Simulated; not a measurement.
# La2Fe2O2As2, r2SCAN: a self-consistent calculation at fixed positions

Program: an electronic-structure code (development build), plane waves with its own PAW datasets. The cell is a known structure type with other elements put in, at an estimated volume. It was generated, and needn't be a real material.

## Input

Lengths are in Å, energies in eV and positions fractional. Keys for the starting density, mixing and convergence are left out.

```yaml
crystal:
  lattice:
    - [4.039414, 0.0, 0.0]
    - [0.0, 4.039414, 0.0]
    - [0.0, 0.0, 8.712363]
  atoms:
    - { symbol: La, position: [0.25, 0.25, 0.1399] }
    - { symbol: La, position: [0.75, 0.75, 0.8601] }
    - { symbol: Fe, position: [0.75, 0.25, 0.5] }
    - { symbol: Fe, position: [0.25, 0.75, 0.5] }
    - { symbol: O, position: [0.75, 0.25, 0.0] }
    - { symbol: O, position: [0.25, 0.75, 0.0] }
    - { symbol: As, position: [0.25, 0.25, 0.6565] }
    - { symbol: As, position: [0.75, 0.75, 0.3435] }
kpoints:
  mp_grid: { grid: [5, 5, 2], shift: [0.0, 0.0, 0.0] }
magnetization:
  spin_polarized: false
scf:
  occupations: { method: fermi_dirac }
  lower_state_search: "off"
hamiltonian:
  pseudopotentials: { kind: paw }
  xc: r2scan
basis:
  ecutwfc: 500
```

## Result

- Free energy: -32376.5440 eV per cell, -4047.0680 eV per atom (its zero depends on the PAW datasets)
- Energy extrapolated to zero smearing: -32376.4748 eV per cell
- Valence electrons: 96
- k-points at the start of the run: 12
- Spin: not polarised

Electrons near each atom are the smooth valence density's integral over a sphere (radii in Å: La 1.40, Fe 1.40, O 0.95, As 1.40). The spheres may overlap, only waves up to 11 Å⁻¹ are summed, and the values aren't ionic charges.

| Atom | Electrons |
|---|---|
| La 1 | 8.28 |
| La 2 | 8.28 |
| Fe 3 | 15.70 |
| Fe 4 | 15.70 |
| O 5 | 5.76 |
| O 6 | 5.76 |
| As 7 | 14.29 |
| As 8 | 14.29 |

Long-wave Fourier components of the smooth valence density, as its integral over the cell times exp(-iG·r), in electrons:

| h k l | d, Å | Re | Im |
|---|---|---|---|
| 0 0 1 | 8.712 | -22.5 | 0.00 |
| 0 0 2 | 4.356 | 25.9 | 0.00 |
| 0 1 1 | 3.665 | 10.6 | 0.00 |
| 0 1 -1 | 3.665 | -10.6 | 0.00 |
| 1 0 1 | 3.665 | 10.6 | 0.00 |
| 1 0 -1 | 3.665 | -10.6 | 0.00 |
| 0 1 2 | 2.962 | -26.1 | 0.00 |
| 0 1 -2 | 2.962 | 26.1 | 0.00 |
| 1 0 2 | 2.962 | -26.1 | 0.00 |
| 1 0 -2 | 2.962 | 26.1 | 0.00 |
| 0 0 3 | 2.904 | -0.74 | 0.00 |
| 1 1 0 | 2.856 | 4.23 | 0.00 |
| 1 -1 0 | 2.856 | -4.23 | 0.00 |
| 1 1 1 | 2.714 | -6.89 | 0.00 |

This state isn't known to be the ground state.
